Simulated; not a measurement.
# O2LiCr, r2SCAN: a self-consistent calculation at fixed positions

Program: an electronic-structure code (development build), plane waves with its own PAW datasets. The cell is a slab in vacuum. It was generated, and needn't be a real material.

## Input

Lengths are in Å, energies in eV and positions fractional. Keys for the starting density, mixing and convergence are left out.

```yaml
crystal:
  lattice:
    - [4.952858, 0.0, 0.0]
    - [-0.798939, 4.852767, 0.0]
    - [0.0, 0.0, 12.442023]
  atoms:
    - { symbol: O, position: [0.81903, 0.695639, 0.015387] }
    - { symbol: O, position: [0.529434, 0.24993, 0.070201] }
    - { symbol: Li, position: [0.199311, 0.961438, 0.037613] }
    - { symbol: Cr, position: [0.922843, 0.45712, 0.103867] }
kpoints:
  mp_grid: { grid: [4, 4, 1], shift: [0.5, 0.0, 0.0] }
magnetization:
  spin_polarized: true
scf:
  occupations: { method: fermi_dirac }
hamiltonian:
  pseudopotentials: { kind: paw }
  xc: r2scan
basis:
  ecutwfc: 500
```

## Result

- Free energy: -4720.8481 eV per cell, -1180.2120 eV per atom (its zero depends on the PAW datasets)
- Energy extrapolated to zero smearing: -4720.8181 eV per cell
- Valence electrons: 29
- k-points at the start of the run: 8
- Spin: collinear
- Total spin moment of the cell: about 3.0 μB

Electrons near each atom are the smooth valence density's integral over a sphere (radii in Å: O 0.95, Li 1.40, Cr 1.40). The spheres may overlap, only waves up to 11 Å⁻¹ are summed, and the values aren't ionic charges. The spin moments are the program's own, from other spheres that don't overlap.

| Atom | Electrons | Spin moment, μB |
|---|---|---|
| O 1 | 5.55 | -0.33 |
| O 2 | 5.42 | -0.53 |
| Li 3 | 2.66 | 0.01 |
| Cr 4 | 13.41 | 2.48 |

Long-wave Fourier components of the smooth valence density, as the integral over the cell of the density times exp(-iG·r), in electrons:

| h k l | d, Å | Re | Im |
|---|---|---|---|
| 0 0 1 | 12.442 | 24.9 | -11.9 |
| 0 0 2 | 6.221 | 14.8 | -18.6 |
| 1 0 0 | 4.887 | 7.55 | 9.45 |
| 0 1 0 | 4.853 | -10.8 | -2.86 |
| 1 0 1 | 4.549 | 9.51 | 4.09 |
| 1 0 -1 | 4.549 | 2.31 | 12.1 |
| 0 1 1 | 4.521 | -11.9 | 4.48 |
| 0 1 -1 | 4.521 | -4.91 | -7.92 |
| 0 0 3 | 4.147 | 3.81 | -18.2 |
| 1 0 2 | 3.843 | 7.49 | -0.95 |
| 1 0 -2 | 3.843 | -3.50 | 10.5 |
| 0 1 2 | 3.826 | -8.16 | 10.3 |
| 0 1 -2 | 3.826 | 2.86 | -8.03 |
| 1 -1 0 | 3.763 | -7.33 | -12.9 |

This state isn't known to be the ground state.
